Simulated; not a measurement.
# Cs2F6Co, a composed functional: a self-consistent calculation at fixed positions

Program: an electronic-structure code (development build), plane waves with its own PAW datasets. The cell matches entry 1532033 of the Crystallography Open Database, at 1.040 times its volume per atom.

## Input

Lengths are in Å, energies in eV and positions fractional. Keys for the starting density, mixing and convergence are left out.

```yaml
crystal:
  lattice:
    - [0.0, 4.5153808, 4.5153808]
    - [4.5153808, 0.0, 4.5153808]
    - [4.5153808, 4.5153808, 0.0]
  atoms:
    - { symbol: Cs, position: [0.25, 0.25, 0.25] }
    - { symbol: Cs, position: [0.75, 0.75, 0.75] }
    - { symbol: F, position: [0.805, 0.195, 0.195] }
    - { symbol: F, position: [0.195, 0.805, 0.195] }
    - { symbol: F, position: [0.195, 0.805, 0.805] }
    - { symbol: F, position: [0.805, 0.195, 0.805] }
    - { symbol: F, position: [0.195, 0.195, 0.805] }
    - { symbol: F, position: [0.805, 0.805, 0.195] }
    - { symbol: Co, position: [0.0, 0.0, 0.0] }
kpoints:
  mp_grid: { grid: [4, 4, 4], shift: [0.0, 0.0, 0.0] }
magnetization:
  spin_polarized: false
scf:
  occupations: { method: fermi_dirac }
  lower_state_search: "off"
hamiltonian:
  pseudopotentials: { kind: paw }
  xc:
    exchange: { pbe: { weight: 1.0, kappa: 0.986, mu: 0.2644 } }
    correlation: pbesol
basis:
  ecutwfc: 420
```

## Result

- Free energy: -21500.7791 eV per cell, -2388.9755 eV per atom (its zero depends on the PAW datasets)
- Energy extrapolated to zero smearing: -21500.6458 eV per cell
- Valence electrons: 77
- k-points at the start of the run: 8
- Spin: not polarised

Electrons near each atom are the smooth valence density's integral over a sphere (radii in Å: Cs 1.40, F 0.96, Co 1.39). The spheres may overlap, only waves up to 11 Å⁻¹ are summed, and the values aren't ionic charges.

| Atom | Electrons |
|---|---|
| Cs 1 | 6.69 |
| Cs 2 | 6.69 |
| F 3 | 6.71 |
| F 4 | 6.71 |
| F 5 | 6.71 |
| F 6 | 6.71 |
| F 7 | 6.71 |
| F 8 | 6.71 |
| Co 9 | 19.37 |

Long-wave Fourier components of the smooth valence density, as its integral over the cell times exp(-iG·r), in electrons:

| h k l | d, Å | Re | Im |
|---|---|---|---|
| 0 0 1 | 5.214 | 28.1 | 0.00 |
| 0 1 0 | 5.214 | 28.1 | 0.00 |
| 1 0 0 | 5.214 | 28.1 | 0.00 |
| 1 1 1 | 5.214 | 28.1 | 0.00 |
| 0 1 1 | 4.515 | 19.3 | 0.00 |
| 1 0 1 | 4.515 | 19.3 | 0.00 |
| 1 1 0 | 4.515 | 19.3 | 0.00 |
| 0 1 -1 | 3.193 | 13.2 | 0.00 |
| 1 0 -1 | 3.193 | 13.2 | 0.00 |
| 1 1 2 | 3.193 | 13.2 | 0.00 |
| 1 2 1 | 3.193 | 13.2 | 0.00 |
| 1 -1 0 | 3.193 | 13.2 | 0.00 |
| 2 1 1 | 3.193 | 13.2 | 0.00 |
| 0 1 2 | 2.723 | 9.73 | 0.00 |

This state isn't known to be the ground state.
